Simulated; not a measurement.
# Ce2Si2Os2, PBE: a self-consistent calculation at fixed positions

Program: an electronic-structure code (development build), plane waves with its own PAW datasets. The cell is disordered. It was generated, and needn't be a real material.

## Input

Lengths are in Å, energies in eV and positions fractional. Keys for the starting density, mixing and convergence are left out.

```yaml
crystal:
  lattice:
    - [4.781269, -0.724822, -0.663688]
    - [-0.365858, 5.059536, -0.153116]
    - [0.360115, 0.785166, 5.600258]
  atoms:
    - { symbol: Ce, position: [0.539609, 0.963369, 0.577985] }
    - { symbol: Ce, position: [0.968277, 0.527119, 0.764205] }
    - { symbol: Si, position: [0.326446, 0.435778, 0.425559] }
    - { symbol: Si, position: [0.401081, 0.735711, 0.095522] }
    - { symbol: Os, position: [0.8018, 0.532427, 0.253464] }
    - { symbol: Os, position: [0.859631, 0.057178, 0.133237] }
kpoints:
  mp_grid: { grid: [4, 4, 3], shift: [0.5, 0.0, 0.0] }
magnetization:
  spin_polarized: false
scf:
  occupations: { method: fermi_dirac }
  lower_state_search: "off"
hamiltonian:
  pseudopotentials: { kind: paw }
  xc: pbe
basis:
  ecutwfc: 420
```

## Result

- Free energy: -37190.6640 eV per cell, -6198.4440 eV per atom (its zero depends on the PAW datasets)
- Energy extrapolated to zero smearing: -37190.4603 eV per cell
- Valence electrons: 64
- k-points at the start of the run: 24
- Spin: not polarised

Electrons near each atom are the smooth valence density's integral over a sphere (radii in Å: Ce 1.40, Si 1.40, Os 1.40). The spheres may overlap, only waves up to 11 Å⁻¹ are summed, and the values aren't ionic charges.

| Atom | Electrons |
|---|---|
| Ce 1 | 9.45 |
| Ce 2 | 9.51 |
| Si 3 | 3.59 |
| Si 4 | 3.64 |
| Os 5 | 14.90 |
| Os 6 | 14.71 |

Long-wave Fourier components of the smooth valence density, as its integral over the cell times exp(-iG·r), in electrons:

| h k l | d, Å | Re | Im |
|---|---|---|---|
| 0 0 1 | 5.621 | 1.56 | -13.4 |
| 0 1 0 | 4.938 | -3.21 | 2.81 |
| 1 0 0 | 4.755 | 8.96 | 21.6 |
| 0 1 1 | 3.880 | 0.85 | -1.14 |
| 1 -1 0 | 3.846 | -9.09 | 2.92 |
| 1 0 -1 | 3.768 | -3.56 | 8.98 |
| 0 1 -1 | 3.561 | 4.23 | -2.36 |
| 1 0 1 | 3.507 | 22.5 | 0.40 |
| 1 -1 -1 | 3.378 | 5.51 | 13.1 |
| 1 1 0 | 3.118 | -5.39 | -3.05 |
| 1 -1 1 | 3.003 | 2.68 | -3.20 |
| 0 0 2 | 2.811 | -9.88 | -10.5 |
| 1 1 1 | 2.735 | 4.37 | -5.32 |
| 1 1 -1 | 2.719 | 12.0 | 8.61 |

This state isn't known to be the ground state.
